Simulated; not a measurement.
# AsSc, HSE06: a self-consistent calculation at fixed positions

Program: an electronic-structure code (development build), plane waves with its own PAW datasets. The cell is a known structure type with other elements put in, at an estimated volume. It was generated, and needn't be a real material.

## Input

Lengths are in Å, energies in eV and positions fractional. Keys for the starting density, mixing and convergence are left out.

```yaml
crystal:
  lattice:
    - [0.0, 2.72199, 2.72199]
    - [2.72199, 0.0, 2.72199]
    - [2.72199, 2.72199, 0.0]
  atoms:
    - { symbol: As, position: [0.5, 0.5, 0.5] }
    - { symbol: Sc, position: [0.0, 0.0, 0.0] }
kpoints:
  mp_grid: { grid: [3, 3, 3], shift: [0, 0, 0] }
magnetization:
  spin_polarized: false
scf:
  occupations: { method: fermi_dirac }
hamiltonian:
  pseudopotentials: { kind: paw }
  xc: hse06
basis:
  ecutwfc: 420
```

## Result

The hybrid ran on the mesh above. Its free energy and density were then corrected to a 6×6×6 mesh, by adding the change that a PBE run showed between the two meshes.

- Free energy: -6996.2923 eV per cell, -3498.1461 eV per atom (its zero depends on the PAW datasets)
- Valence electrons: 26
- k-points at the start of the run: 4
- Spin: not polarised

Electrons near each atom are the smooth valence density's integral over a sphere (radii in Å: As 1.40, Sc 1.40). The spheres may overlap, only waves up to 11 Å⁻¹ are summed, and the values aren't ionic charges.

| Atom | Electrons |
|---|---|
| As 1 | 14.32 |
| Sc 2 | 9.52 |

Long-wave Fourier components of the smooth valence density, as its integral over the cell times exp(-iG·r), in electrons:

| h k l | d, Å | Re | Im |
|---|---|---|---|
| 0 1 0 | 3.143 | -3.95 | 0.00 |
| 1 0 0 | 3.143 | -3.95 | 0.00 |
| 1 1 1 | 3.143 | -3.95 | 0.00 |
| 0 0 1 | 3.143 | -3.95 | 0.00 |
| 0 1 1 | 2.722 | 15.1 | 0.00 |
| 1 0 1 | 2.722 | 15.1 | 0.00 |
| 1 1 0 | 2.722 | 15.1 | 0.00 |
| 1 2 1 | 1.925 | 10.7 | 0.00 |
| 2 1 1 | 1.925 | 10.7 | 0.00 |
| 0 1 -1 | 1.925 | 10.7 | 0.00 |
| 1 0 -1 | 1.925 | 10.7 | 0.00 |
| 1 1 2 | 1.925 | 10.7 | 0.00 |
| 1 -1 0 | 1.925 | 10.7 | 0.00 |
| 0 1 2 | 1.641 | -2.72 | 0.00 |

This state isn't known to be the ground state.
